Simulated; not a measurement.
# HgTi, PBE0: a self-consistent calculation at fixed positions

Program: an electronic-structure code (development build), plane waves with its own PAW datasets. The cell is a known structure type with other elements put in, then strained and with its atoms displaced. It was generated, and needn't be a real material.

## Input

Lengths are in Å, energies in eV and positions fractional. Keys for the starting density, mixing and convergence are left out.

```yaml
crystal:
  lattice:
    - [3.279107, -0.00279, -0.018576]
    - [-0.00279, 3.296622, -0.00555]
    - [-0.018717, -0.005592, 3.307762]
  atoms:
    - { symbol: Hg, position: [0.004746, 0.942468, 0.031938] }
    - { symbol: Ti, position: [0.476868, 0.512275, 0.440232], spin: 1.0 }
kpoints:
  mp_grid: { grid: [3, 3, 3], shift: [0, 0, 0] }
magnetization:
  spin_polarized: true
scf:
  occupations: { method: fermi_dirac }
hamiltonian:
  pseudopotentials: { kind: paw }
  xc: pbe0
basis:
  ecutwfc: 420
```

## Result

The hybrid ran on the mesh above. Its free energy and density were then corrected to a 6×6×5 mesh, by adding the change that a PBE run showed between the two meshes.

- Free energy: -16312.6166 eV per cell, -8156.3083 eV per atom (its zero depends on the PAW datasets)
- Valence electrons: 32
- k-points at the start of the run: 14
- Spin: collinear, with every site's spin moment under 0.01 μB

Electrons near each atom are the smooth valence density's integral over a sphere (radii in Å: Hg 1.40, Ti 1.40). The spheres may overlap, only waves up to 11 Å⁻¹ are summed, and the values aren't ionic charges.

| Atom | Electrons |
|---|---|
| Hg 1 | 18.93 |
| Ti 2 | 10.85 |

Long-wave Fourier components of the smooth valence density, as its integral over the cell times exp(-iG·r), in electrons:

| h k l | d, Å | Re | Im |
|---|---|---|---|
| 0 0 1 | 3.308 | 5.98 | -5.60 |
| 0 1 0 | 3.297 | 4.84 | 5.39 |
| 1 0 0 | 3.279 | 5.75 | -1.54 |
| 1 0 -1 | 2.342 | 15.0 | 0.34 |
| 0 1 -1 | 2.339 | 13.2 | 2.65 |
| 0 1 1 | 2.331 | 14.9 | 3.20 |
| 1 -1 0 | 2.327 | 14.3 | -2.40 |
| 1 1 0 | 2.323 | 14.6 | 3.49 |
| 1 0 1 | 2.316 | 14.1 | 0.62 |
| 1 1 -1 | 1.910 | 1.82 | 4.98 |
| 1 -1 -1 | 1.908 | 2.54 | -0.67 |
| 1 -1 1 | 1.898 | 2.11 | -6.45 |
| 1 1 1 | 1.892 | 2.93 | -0.99 |
| 0 0 2 | 1.654 | 7.65 | 0.41 |

This state isn't known to be the ground state.
